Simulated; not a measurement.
# PO2H2, B3LYP: a self-consistent calculation at fixed positions

Program: an electronic-structure code (development build), plane waves with its own PAW datasets. The cell is a known structure type with other elements put in, then strained and with its atoms displaced. It was generated, and needn't be a real material.

## Input

Lengths are in Å, energies in eV and positions fractional. Keys for the starting density, mixing and convergence are left out.

```yaml
crystal:
  lattice:
    - [3.105278, -0.002268, -0.011008]
    - [-1.554603, 2.938827, -0.046872]
    - [-0.016591, -0.091151, 4.623698]
  atoms:
    - { symbol: P, position: [0.016653, 0.005273, 0.979326] }
    - { symbol: O, position: [0.3391, 0.66948, 0.786516] }
    - { symbol: O, position: [0.685907, 0.344079, 0.217629] }
    - { symbol: H, position: [0.366696, 0.634369, 0.579499] }
    - { symbol: H, position: [0.650095, 0.342008, 0.38589] }
kpoints:
  mp_grid: { grid: [4, 4, 2], shift: [0, 0, 0] }
magnetization:
  spin_polarized: false
scf:
  occupations: { method: fermi_dirac }
hamiltonian:
  pseudopotentials: { kind: paw }
  xc: b3lyp
basis:
  ecutwfc: 420
```

## Result

The hybrid ran on the mesh above. Its free energy and density were then corrected to a 7×6×4 mesh, by adding the change that a BLYP run showed between the two meshes.

- Free energy: -1925.0768 eV per cell, -385.0154 eV per atom (its zero depends on the PAW datasets)
- Valence electrons: 19
- k-points at the start of the run: 20
- Spin: not polarised

Electrons near each atom are the smooth valence density's integral over a sphere (radii in Å: P 1.39, O 0.95, H 0.66). The spheres may overlap, only waves up to 11 Å⁻¹ are summed, and the values aren't ionic charges.

| Atom | Electrons |
|---|---|
| P 1 | 4.45 |
| O 2 | 5.89 |
| O 3 | 6.05 |
| H 4 | 1.04 |
| H 5 | 1.68 |

Long-wave Fourier components of the smooth valence density, as its integral over the cell times exp(-iG·r), in electrons:

| h k l | d, Å | Re | Im |
|---|---|---|---|
| 0 0 1 | 4.621 | 4.14 | 0.15 |
| 0 1 0 | 2.936 | -3.56 | 0.03 |
| 1 -1 0 | 2.747 | -3.16 | 0.03 |
| 1 0 0 | 2.743 | -3.07 | 0.26 |
| 0 1 -1 | 2.521 | 7.47 | -0.39 |
| 0 1 1 | 2.437 | -6.20 | 0.55 |
| 1 0 -1 | 2.384 | -6.42 | 0.24 |
| 1 -1 1 | 2.373 | -6.57 | 0.45 |
| 1 -1 -1 | 2.350 | 6.94 | -0.45 |
| 1 0 1 | 2.335 | 7.29 | -0.43 |
| 0 0 2 | 2.311 | -5.96 | 0.36 |
| 0 1 -2 | 1.850 | 3.98 | 0.06 |
| 1 0 -2 | 1.788 | 0.62 | -0.11 |
| 0 1 2 | 1.784 | 1.11 | 0.10 |

This state isn't known to be the ground state.
